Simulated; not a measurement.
# Ca4O6Cu2, r2SCAN +U: a self-consistent calculation at fixed positions

Program: an electronic-structure code (development build), plane waves with its own PAW datasets. The cell matches entry 1525978 of the Crystallography Open Database, at 0.998 times its volume per atom.

## Input

Lengths are in Å, energies in eV and positions fractional. Keys for the starting density, mixing and convergence are left out.

```yaml
crystal:
  lattice:
    - [0.0, 3.76040917, 0.0]
    - [6.11078981, -1.88020458, 1.6248805]
    - [-12.22157962, 0.0, 3.24976099]
  atoms:
    - { symbol: Ca, position: [0.0805, 0.161, 0.4195] }
    - { symbol: Ca, position: [0.5805, 0.161, 0.9195] }
    - { symbol: Ca, position: [0.4195, 0.839, 0.0805] }
    - { symbol: Ca, position: [0.9195, 0.839, 0.5805] }
    - { symbol: O, position: [0.0, 0.0, 0.0] }
    - { symbol: O, position: [0.5, 0.0, 0.5] }
    - { symbol: Cu, position: [0.0, 0.0, 0.5] }
    - { symbol: Cu, position: [0.5, 0.0, 0.0] }
    - { symbol: O, position: [0.1695, 0.339, 0.3305] }
    - { symbol: O, position: [0.6695, 0.339, 0.8305] }
    - { symbol: O, position: [0.3305, 0.661, 0.1695] }
    - { symbol: O, position: [0.8305, 0.661, 0.6695] }
kpoints:
  mp_grid: { grid: [6, 6, 3], shift: [0.0, 0.5, 0.5] }
magnetization:
  spin_polarized: true
scf:
  occupations: { method: fermi_dirac }
hamiltonian:
  pseudopotentials: { kind: paw }
  xc: r2scan
  hubbard:
    projectors: all-electron-ortho-atomic
    sites: [{ species: Cu, l: d, u: 3.35, j: 0.46 }]
basis:
  ecutwfc: 500
```

## Result

- Free energy: -23955.0322 eV per cell, -1996.2527 eV per atom (its zero depends on the PAW datasets)
- Energy extrapolated to zero smearing: -23954.9585 eV per cell
- Valence electrons: 114
- k-points at the start of the run: 33
- Spin: collinear
- Total spin moment of the cell: about 2.0 μB

Electrons near each atom are the smooth valence density's integral over a sphere (radii in Å: Ca 1.40, O 0.95, Cu 1.40). The spheres may overlap, only waves up to 11 Å⁻¹ are summed, and the values aren't ionic charges. The spin moments are the program's own, from other spheres that don't overlap.

| Atom | Electrons | Spin moment, μB |
|---|---|---|
| Ca 1 | 9.17 | 0.00 |
| Ca 2 | 9.17 | 0.00 |
| Ca 3 | 9.17 | 0.00 |
| Ca 4 | 9.17 | 0.00 |
| O 5 | 5.56 | 0.52 |
| O 6 | 5.56 | 0.52 |
| Cu 7 | 19.82 | 0.05 |
| Cu 8 | 19.82 | 0.05 |
| O 9 | 5.62 | 0.22 |
| O 10 | 5.62 | 0.22 |
| O 11 | 5.62 | 0.22 |
| O 12 | 5.62 | 0.22 |

Long-wave Fourier components of the smooth valence density, as its integral over the cell times exp(-iG·r), in electrons:

| h k l | d, Å | Re | Im |
|---|---|---|---|
| 0 1 -2 | 6.111 | 21.8 | 0.00 |
| 1 0 -1 | 3.594 | -24.2 | 0.00 |
| 1 -1 1 | 3.594 | -24.2 | 0.00 |
| 0 1 0 | 3.141 | 41.5 | 0.00 |
| 0 0 2 | 3.141 | 41.5 | 0.00 |
| 0 2 -4 | 3.055 | 12.7 | 0.00 |
| 1 1 -3 | 2.763 | -15.9 | 0.00 |
| 1 -2 3 | 2.763 | -15.9 | 0.00 |
| 0 2 -2 | 2.541 | 31.2 | 0.00 |
| 0 1 -4 | 2.541 | 31.2 | 0.00 |
| 1 0 1 | 2.459 | -53.3 | 0.00 |
| 1 -1 -1 | 2.459 | -53.3 | 0.00 |
| 1 1 -1 | 2.281 | -4.50 | 0.00 |
| 1 -2 1 | 2.281 | -4.50 | 0.00 |

This state isn't known to be the ground state.
